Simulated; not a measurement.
# ClTb, BLYP: a self-consistent calculation at fixed positions

Program: an electronic-structure code (development build), plane waves with its own PAW datasets. The cell is a known structure type with other elements put in, at an estimated volume. It was generated, and needn't be a real material.

## Input

Lengths are in Å, energies in eV and positions fractional. Keys for the starting density, mixing and convergence are left out.

```yaml
crystal:
  lattice:
    - [0.0, 2.88666816, 2.88666816]
    - [2.88666816, 0.0, 2.88666816]
    - [2.88666816, 2.88666816, 0.0]
  atoms:
    - { symbol: Cl, position: [0.5, 0.5, 0.5] }
    - { symbol: Tb, position: [0.0, 0.0, 0.0] }
kpoints:
  mp_grid: { grid: [5, 5, 5], shift: [0.0, 0.0, 0.0] }
magnetization:
  spin_polarized: false
scf:
  occupations: { method: gaussian, width: 0.0913 }
  lower_state_search: "off"
hamiltonian:
  pseudopotentials: { kind: paw }
  xc: blyp
basis:
  ecutwfc: 420
```

## Result

- Free energy: -11047.9422 eV per cell, -5523.9711 eV per atom (its zero depends on the PAW datasets)
- Energy extrapolated to zero smearing: -11047.8997 eV per cell
- Valence electrons: 26
- k-points at the start of the run: 10
- Spin: not polarised

Electrons near each atom are the smooth valence density's integral over a sphere (radii in Å: Cl 1.28, Tb 1.40). The spheres may overlap, only waves up to 11 Å⁻¹ are summed, and the values aren't ionic charges.

| Atom | Electrons |
|---|---|
| Cl 1 | 6.31 |
| Tb 2 | 16.98 |

Long-wave Fourier components of the smooth valence density, as its integral over the cell times exp(-iG·r), in electrons:

| h k l | d, Å | Re | Im |
|---|---|---|---|
| 0 0 1 | 3.333 | 8.65 | 0.00 |
| 0 1 0 | 3.333 | 8.65 | 0.00 |
| 1 0 0 | 3.333 | 8.65 | 0.00 |
| 1 1 1 | 3.333 | 8.65 | 0.00 |
| 0 1 1 | 2.887 | 14.7 | 0.00 |
| 1 0 1 | 2.887 | 14.7 | 0.00 |
| 1 1 0 | 2.887 | 14.7 | 0.00 |
| 0 1 -1 | 2.041 | 9.54 | 0.00 |
| 1 0 -1 | 2.041 | 9.54 | 0.00 |
| 1 1 2 | 2.041 | 9.54 | 0.00 |
| 1 -1 0 | 2.041 | 9.54 | 0.00 |
| 1 2 1 | 2.041 | 9.54 | 0.00 |
| 2 1 1 | 2.041 | 9.54 | 0.00 |
| 0 1 2 | 1.741 | 5.58 | 0.00 |

A later search on this cell and these settings reached a state 42 meV per atom lower, so the state above isn't the ground state.
